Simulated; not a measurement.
# Hg4Se4Cu4Cl4, revPBE: a self-consistent calculation at fixed positions

Program: an electronic-structure code (development build), plane waves with its own PAW datasets. The cell is a slab in vacuum. It was generated, and needn't be a real material.

## Input

Lengths are in Å, energies in eV and positions fractional. Keys for the starting density, mixing and convergence are left out.

```yaml
crystal:
  lattice:
    - [6.905706, 0.0, 0.0]
    - [-0.209306, -13.335277, 0.0]
    - [0.0, 0.0, 11.269409]
  atoms:
    - { symbol: Hg, position: [0.104195, 0.848036, 0.341362] }
    - { symbol: Hg, position: [0.881936, 0.295186, 0.129028] }
    - { symbol: Hg, position: [0.615689, 0.842841, 0.347101] }
    - { symbol: Hg, position: [0.378616, 0.286688, 0.151472] }
    - { symbol: Se, position: [0.380223, 0.981619, 0.273392] }
    - { symbol: Se, position: [0.668374, 0.163854, 0.176928] }
    - { symbol: Se, position: [0.882183, 0.619534, 0.015512] }
    - { symbol: Se, position: [0.213269, 0.400127, 0.089514] }
    - { symbol: Cu, position: [0.268877, 0.970434, 0.095103] }
    - { symbol: Cu, position: [0.758297, 0.055276, 0.043105] }
    - { symbol: Cu, position: [0.770486, 0.613971, 0.206963] }
    - { symbol: Cu, position: [0.262695, 0.548878, 0.279075] }
    - { symbol: Cl, position: [0.315326, 0.666304, 0.211585] }
    - { symbol: Cl, position: [0.627386, 0.450325, 0.288761] }
    - { symbol: Cl, position: [0.831471, 0.914224, 0.095567] }
    - { symbol: Cl, position: [0.082416, 0.13487, 0.019747] }
kpoints:
  mp_grid: { grid: [3, 2, 1], shift: [0.5, 0.5, 0.0] }
magnetization:
  spin_polarized: false
scf:
  occupations: { method: fermi_dirac }
  lower_state_search: "off"
hamiltonian:
  pseudopotentials: { kind: paw }
  xc: revpbe
basis:
  ecutwfc: 420
```

## Result

- Free energy: -108029.0538 eV per cell, -6751.8159 eV per atom (its zero depends on the PAW datasets)
- Energy extrapolated to zero smearing: -108028.8500 eV per cell
- Valence electrons: 248
- k-points at the start of the run: 3
- Spin: not polarised

Electrons near each atom are the smooth valence density's integral over a sphere (radii in Å: Hg 1.40, Se 1.40, Cu 1.40, Cl 1.28). The spheres may overlap, only waves up to 11 Å⁻¹ are summed, and the values aren't ionic charges.

| Atom | Electrons |
|---|---|
| Hg 1 | 18.42 |
| Hg 2 | 18.60 |
| Hg 3 | 18.45 |
| Hg 4 | 19.01 |
| Se 5 | 15.05 |
| Se 6 | 15.27 |
| Se 7 | 14.72 |
| Se 8 | 15.61 |
| Cu 9 | 18.27 |
| Cu 10 | 18.80 |
| Cu 11 | 18.13 |
| Cu 12 | 18.96 |
| Cl 13 | 6.76 |
| Cl 14 | 6.15 |
| Cl 15 | 6.31 |
| Cl 16 | 6.19 |

Long-wave Fourier components of the smooth valence density, as the integral over the cell of the density times exp(-iG·r), in electrons:

| h k l | d, Å | Re | Im |
|---|---|---|---|
| 0 1 0 | 13.335 | 15.9 | 1.60 |
| 0 0 1 | 11.269 | 83.1 | -169 |
| 0 1 1 | 8.607 | 8.47 | -47.9 |
| 0 1 -1 | 8.607 | -3.84 | -41.1 |
| 1 0 0 | 6.905 | -1.25 | 0.42 |
| 0 2 0 | 6.668 | 20.0 | 5.43 |
| 1 -1 0 | 6.171 | -14.4 | -3.04 |
| 1 1 0 | 6.093 | -15.0 | 12.4 |
| 1 0 1 | 5.888 | 11.6 | 32.3 |
| 1 0 -1 | 5.888 | 30.9 | -3.78 |
| 0 2 1 | 5.739 | 24.0 | -36.8 |
| 0 2 -1 | 5.739 | -0.47 | -18.8 |
| 0 0 2 | 5.635 | -34.0 | -59.0 |
| 1 -1 1 | 5.413 | -6.44 | 15.6 |

This state isn't known to be the ground state.
